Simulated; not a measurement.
# Rb4I3Cl, r2SCAN: a self-consistent calculation at fixed positions

Program: an electronic-structure code (development build), plane waves with its own PAW datasets. The cell is a known structure type with other elements put in, at an estimated volume. It was generated, and needn't be a real material.

## Input

Lengths are in Å, energies in eV and positions fractional. Keys for the starting density, mixing and convergence are left out.

```yaml
crystal:
  lattice:
    - [7.322694, 0.0, 0.0]
    - [0.0, 7.322694, 0.0]
    - [0.0, 0.0, 7.322694]
  atoms:
    - { symbol: Rb, position: [0.0, 0.0, 0.0] }
    - { symbol: Rb, position: [0.5, 0.5, 0.0] }
    - { symbol: Rb, position: [0.5, 0.0, 0.5] }
    - { symbol: Rb, position: [0.0, 0.5, 0.5] }
    - { symbol: I, position: [0.0, 0.5, 0.0] }
    - { symbol: I, position: [0.0, 0.0, 0.5] }
    - { symbol: I, position: [0.5, 0.0, 0.0] }
    - { symbol: Cl, position: [0.5, 0.5, 0.5] }
kpoints:
  mp_grid: { grid: [3, 3, 3], shift: [0.0, 0.0, 0.0] }
magnetization:
  spin_polarized: false
scf:
  occupations: { method: fermi_dirac }
  lower_state_search: "off"
hamiltonian:
  pseudopotentials: { kind: paw }
  xc: r2scan
basis:
  ecutwfc: 500
```

## Result

- Free energy: -36794.1098 eV per cell, -4599.2637 eV per atom (its zero depends on the PAW datasets)
- Energy extrapolated to zero smearing: -36794.1098 eV per cell
- Valence electrons: 94
- k-points at the start of the run: 4
- Spin: not polarised

Electrons near each atom are the smooth valence density's integral over a sphere (radii in Å: Rb 1.40, I 1.40, Cl 1.28). The spheres may overlap, only waves up to 11 Å⁻¹ are summed, and the values aren't ionic charges.

| Atom | Electrons |
|---|---|
| Rb 1 | 7.45 |
| Rb 2 | 7.44 |
| Rb 3 | 7.44 |
| Rb 4 | 7.44 |
| I 5 | 15.14 |
| I 6 | 15.14 |
| I 7 | 15.14 |
| Cl 8 | 6.18 |

Long-wave Fourier components of the smooth valence density, as its integral over the cell times exp(-iG·r), in electrons:

| h k l | d, Å | Re | Im |
|---|---|---|---|
| 0 0 1 | 7.323 | 9.07 | 0.00 |
| 0 1 0 | 7.323 | 9.07 | 0.00 |
| 1 0 0 | 7.323 | 9.07 | 0.00 |
| 0 1 1 | 5.178 | -8.34 | 0.00 |
| 0 1 -1 | 5.178 | -8.34 | 0.00 |
| 1 0 1 | 5.178 | -8.34 | 0.00 |
| 1 0 -1 | 5.178 | -8.34 | 0.00 |
| 1 1 0 | 5.178 | -8.34 | 0.00 |
| 1 -1 0 | 5.178 | -8.34 | 0.00 |
| 1 1 1 | 4.228 | -20.7 | 0.00 |
| 1 1 -1 | 4.228 | -20.7 | 0.00 |
| 1 -1 1 | 4.228 | -20.7 | 0.00 |
| 1 -1 -1 | 4.228 | -20.7 | 0.00 |
| 0 0 2 | 3.661 | 60.8 | 0.00 |

This state isn't known to be the ground state.
